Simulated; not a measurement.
# O4I2Bi2Ba2, r2SCAN: a self-consistent calculation at fixed positions

Program: an electronic-structure code (development build), plane waves with its own PAW datasets. The cell is disordered. It was generated, and needn't be a real material.

## Input

Lengths are in Å, energies in eV and positions fractional. Keys for the starting density, mixing and convergence are left out.

```yaml
crystal:
  lattice:
    - [6.783869, -0.572957, 1.565679]
    - [0.788622, 6.818061, -1.474783]
    - [0.591655, -0.454132, 6.200254]
  atoms:
    - { symbol: O, position: [0.175091, 0.796201, 0.327157] }
    - { symbol: O, position: [0.074481, 0.047657, 0.2644] }
    - { symbol: O, position: [0.913858, 0.70181, 0.866363] }
    - { symbol: O, position: [0.975829, 0.327872, 0.49112] }
    - { symbol: I, position: [0.281166, 0.534268, 0.493694] }
    - { symbol: I, position: [0.786842, 0.535215, 0.330842] }
    - { symbol: Bi, position: [0.316884, 0.940189, 0.829232] }
    - { symbol: Bi, position: [0.932992, 0.048385, 0.705853] }
    - { symbol: Ba, position: [0.526379, 0.429375, 0.874374] }
    - { symbol: Ba, position: [0.578068, 0.011651, 0.257882] }
kpoints:
  mp_grid: { grid: [3, 3, 3], shift: [0.0, 0.0, 0.0] }
magnetization:
  spin_polarized: false
scf:
  occupations: { method: fermi_dirac }
  lower_state_search: "off"
hamiltonian:
  pseudopotentials: { kind: paw }
  xc: r2scan
basis:
  ecutwfc: 500
```

## Result

- Free energy: -54073.0768 eV per cell, -5407.3077 eV per atom (its zero depends on the PAW datasets)
- Energy extrapolated to zero smearing: -54072.9704 eV per cell
- Valence electrons: 108
- k-points at the start of the run: 14
- Spin: not polarised

Electrons near each atom are the smooth valence density's integral over a sphere (radii in Å: O 0.95, I 1.40, Bi 1.40, Ba 1.40). The spheres may overlap, only waves up to 11 Å⁻¹ are summed, and the values aren't ionic charges.

| Atom | Electrons |
|---|---|
| O 1 | 5.35 |
| O 2 | 5.30 |
| O 3 | 5.35 |
| O 4 | 5.36 |
| I 5 | 14.96 |
| I 6 | 15.01 |
| Bi 7 | 12.74 |
| Bi 8 | 12.54 |
| Ba 9 | 7.31 |
| Ba 10 | 7.29 |

Long-wave Fourier components of the smooth valence density, as the integral over the cell of the density times exp(-iG·r), in electrons:

| h k l | d, Å | Re | Im |
|---|---|---|---|
| 0 1 0 | 6.743 | -1.87 | 8.02 |
| 1 0 0 | 6.599 | 11.2 | -5.56 |
| 0 0 1 | 5.683 | -19.2 | 0.58 |
| 1 0 1 | 5.238 | -2.46 | 5.48 |
| 0 1 -1 | 5.099 | 15.5 | -11.5 |
| 1 1 0 | 4.904 | 14.2 | -9.16 |
| 1 -1 1 | 4.597 | -3.21 | -11.8 |
| 1 -1 0 | 4.549 | -1.15 | -7.30 |
| 0 1 1 | 3.851 | 18.5 | 15.7 |
| 1 1 1 | 3.792 | -10.5 | 6.84 |
| 1 0 -1 | 3.742 | -16.8 | 4.49 |
| 1 1 -1 | 3.638 | 0.21 | -11.8 |
| 2 0 1 | 3.374 | -8.89 | 8.61 |
| 0 2 0 | 3.372 | 33.7 | -4.65 |

This state isn't known to be the ground state.
